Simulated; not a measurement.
# YBe2Si2, a composed functional: a self-consistent calculation at fixed positions

Program: an electronic-structure code (development build), plane waves with its own PAW datasets. The cell is a known structure type with other elements put in, at an estimated volume. It was generated, and needn't be a real material.

## Input

Lengths are in Å, energies in eV and positions fractional. Keys for the starting density, mixing and convergence are left out.

```yaml
crystal:
  lattice:
    - [0.0, 4.030054, 0.0]
    - [4.030054, 0.0, 0.0]
    - [2.015027, 2.015027, -4.624374]
  atoms:
    - { symbol: "Y", position: [0.0, 0.0, 0.0] }
    - { symbol: Be, position: [0.75, 0.25, 0.5] }
    - { symbol: Be, position: [0.25, 0.75, 0.5] }
    - { symbol: Si, position: [0.375, 0.375, 0.25] }
    - { symbol: Si, position: [0.625, 0.625, 0.75] }
kpoints:
  mp_grid: { grid: [5, 5, 4], shift: [0.5, 0.5, 0.0] }
magnetization:
  spin_polarized: false
scf:
  occupations: { method: fermi_dirac }
  lower_state_search: "off"
hamiltonian:
  pseudopotentials: { kind: paw }
  xc: { exchange: r2scan, correlation: pbe }
basis:
  ecutwfc: 500
```

## Result

- Free energy: -5326.0263 eV per cell, -1065.2053 eV per atom (its zero depends on the PAW datasets)
- Energy extrapolated to zero smearing: -5326.0108 eV per cell
- Valence electrons: 23
- k-points at the start of the run: 33
- Spin: not polarised

Electrons near each atom are the smooth valence density's integral over a sphere (radii in Å: Y 1.40, Be 1.31, Si 1.40). The spheres may overlap, only waves up to 11 Å⁻¹ are summed, and the values aren't ionic charges.

| Atom | Electrons |
|---|---|
| Y 1 | 8.87 |
| Be 2 | 2.04 |
| Be 3 | 2.04 |
| Si 4 | 3.68 |
| Si 5 | 3.68 |

Long-wave Fourier components of the smooth valence density, as its integral over the cell times exp(-iG·r), in electrons:

| h k l | d, Å | Re | Im |
|---|---|---|---|
| 0 0 1 | 4.624 | 5.25 | 0.00 |
| 0 1 0 | 3.695 | 3.93 | 0.00 |
| 0 1 1 | 3.695 | 3.93 | 0.00 |
| 1 0 0 | 3.695 | 3.93 | 0.00 |
| 1 0 1 | 3.695 | 3.93 | 0.00 |
| 1 1 1 | 2.850 | 5.69 | 0.00 |
| 1 -1 0 | 2.850 | 5.69 | 0.00 |
| 0 1 2 | 2.449 | 4.71 | 0.00 |
| 0 1 -1 | 2.449 | 4.71 | 0.00 |
| 1 0 2 | 2.449 | 4.71 | 0.00 |
| 1 0 -1 | 2.449 | 4.71 | 0.00 |
| 1 1 0 | 2.426 | 4.44 | 0.00 |
| 1 1 2 | 2.426 | 4.44 | 0.00 |
| 1 -1 1 | 2.426 | 4.44 | 0.00 |

This state isn't known to be the ground state.
